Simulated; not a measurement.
# I2Cl4Tl2Pd, a composed functional: a self-consistent calculation at fixed positions

Program: an electronic-structure code (development build), plane waves with its own PAW datasets. The cell is a known structure type with other elements put in, at an estimated volume. It was generated, and needn't be a real material.

## Input

Lengths are in Å, energies in eV and positions fractional. Keys for the starting density, mixing and convergence are left out.

```yaml
crystal:
  lattice:
    - [-3.934735, 3.934735, 4.342626]
    - [3.934735, -3.934735, 4.342626]
    - [3.934735, 3.934735, -4.342626]
  atoms:
    - { symbol: I, position: [0.34743, 0.34743, 0.0] }
    - { symbol: I, position: [0.65257, 0.65257, 0.0] }
    - { symbol: Cl, position: [0.1997, 0.1997, 0.3994] }
    - { symbol: Cl, position: [0.1997, 0.8003, 0.0] }
    - { symbol: Cl, position: [0.8003, 0.8003, 0.6006] }
    - { symbol: Cl, position: [0.8003, 0.1997, 0.0] }
    - { symbol: Tl, position: [0.75, 0.25, 0.5] }
    - { symbol: Tl, position: [0.25, 0.75, 0.5] }
    - { symbol: Pd, position: [0.0, 0.0, 0.0] }
kpoints:
  mp_grid: { grid: [3, 3, 3], shift: [0.5, 0.5, 0.5] }
magnetization:
  spin_polarized: false
scf:
  occupations: { method: fermi_dirac }
  lower_state_search: "off"
hamiltonian:
  pseudopotentials: { kind: paw }
  xc:
    exchange: { pbe: { weight: 1.0, kappa: 0.791, mu: 0.2237 } }
    correlation: lda
basis:
  ecutwfc: 420
```

## Result

- Free energy: -49674.3293 eV per cell, -5519.3699 eV per atom (its zero depends on the PAW datasets)
- Energy extrapolated to zero smearing: -49674.3289 eV per cell
- Valence electrons: 106
- k-points at the start of the run: 6
- Spin: not polarised

Electrons near each atom are the smooth valence density's integral over a sphere (radii in Å: I 1.40, Cl 1.28, Tl 1.40, Pd 1.40). The spheres may overlap, only waves up to 11 Å⁻¹ are summed, and the values aren't ionic charges.

| Atom | Electrons |
|---|---|
| I 1 | 15.12 |
| I 2 | 15.12 |
| Cl 3 | 6.31 |
| Cl 4 | 6.31 |
| Cl 5 | 6.31 |
| Cl 6 | 6.31 |
| Tl 7 | 11.09 |
| Tl 8 | 11.09 |
| Pd 9 | 17.74 |

Long-wave Fourier components of the smooth valence density, as its integral over the cell times exp(-iG·r), in electrons:

| h k l | d, Å | Re | Im |
|---|---|---|---|
| 0 1 0 | 5.832 | 6.41 | 0.00 |
| 0 1 -1 | 5.832 | 6.41 | 0.00 |
| 1 0 0 | 5.832 | 6.41 | 0.00 |
| 1 0 -1 | 5.832 | 6.41 | 0.00 |
| 0 0 1 | 5.565 | 25.6 | 0.00 |
| 1 -1 0 | 5.565 | 25.6 | 0.00 |
| 1 1 -1 | 4.343 | 7.26 | 0.00 |
| 1 -1 1 | 3.935 | 40.1 | 0.00 |
| 1 -1 -1 | 3.935 | 40.1 | 0.00 |
| 2 0 -1 | 3.424 | 22.2 | 0.00 |
| 0 2 -1 | 3.424 | 22.2 | 0.00 |
| 1 1 0 | 3.424 | 22.2 | 0.00 |
| 1 1 -2 | 3.424 | 22.2 | 0.00 |
| 2 -1 0 | 3.262 | -4.11 | 0.00 |

This state isn't known to be the ground state.
